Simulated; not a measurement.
# ScH2, BLYP: a self-consistent calculation at fixed positions

Program: an electronic-structure code (development build), plane waves with its own PAW datasets. The cell is strained, with displaced atoms. It was generated, and needn't be a real material.

## Input

Lengths are in Å, energies in eV and positions fractional. Keys for the starting density, mixing and convergence are left out.

```yaml
crystal:
  lattice:
    - [-0.071477, 2.354163, 2.301776]
    - [2.348397, -0.025032, 2.255331]
    - [2.402304, 2.361625, -0.078939]
  atoms:
    - { symbol: Sc, position: [0.089643, 0.981979, 0.905438] }
    - { symbol: H, position: [0.216711, 0.283046, 0.25911] }
    - { symbol: H, position: [0.688677, 0.847865, 0.741971] }
kpoints:
  mp_grid: { grid: [6, 7, 6], shift: [0.5, 0.0, 0.0] }
magnetization:
  spin_polarized: false
scf:
  occupations: { method: fermi_dirac }
  lower_state_search: "off"
hamiltonian:
  pseudopotentials: { kind: paw }
  xc: blyp
basis:
  ecutwfc: 420
```

## Result

- Free energy: -2174.7439 eV per cell, -724.9146 eV per atom (its zero depends on the PAW datasets)
- Energy extrapolated to zero smearing: -2174.7298 eV per cell
- Valence electrons: 13
- k-points at the start of the run: 126
- Spin: not polarised

Electrons near each atom are the smooth valence density's integral over a sphere (radii in Å: Sc 1.40, H 0.66). The spheres may overlap, only waves up to 11 Å⁻¹ are summed, and the values aren't ionic charges.

| Atom | Electrons |
|---|---|
| Sc 1 | 9.87 |
| H 2 | 0.76 |
| H 3 | 0.78 |

Long-wave Fourier components of the smooth valence density, as its integral over the cell times exp(-iG·r), in electrons:

| h k l | d, Å | Re | Im |
|---|---|---|---|
| 0 0 1 | 2.786 | 4.85 | 3.33 |
| 1 0 0 | 2.773 | 4.86 | -3.17 |
| 0 1 0 | 2.702 | 6.01 | 0.54 |
| 1 1 1 | 2.663 | 5.54 | 0.82 |
| 0 1 1 | 2.409 | 2.76 | 3.94 |
| 1 0 1 | 2.370 | 3.85 | -0.22 |
| 1 1 0 | 2.315 | 3.21 | -2.02 |
| 1 0 -1 | 1.715 | 2.10 | -2.69 |
| 1 -1 0 | 1.696 | 3.06 | -1.46 |
| 1 1 2 | 1.683 | 3.09 | 1.99 |
| 0 1 -1 | 1.668 | 3.41 | -1.71 |
| 2 1 1 | 1.645 | 3.45 | -1.06 |
| 1 2 1 | 1.627 | 3.42 | 0.38 |
| 1 -1 -1 | 1.468 | 0.81 | -2.08 |

This state isn't known to be the ground state.
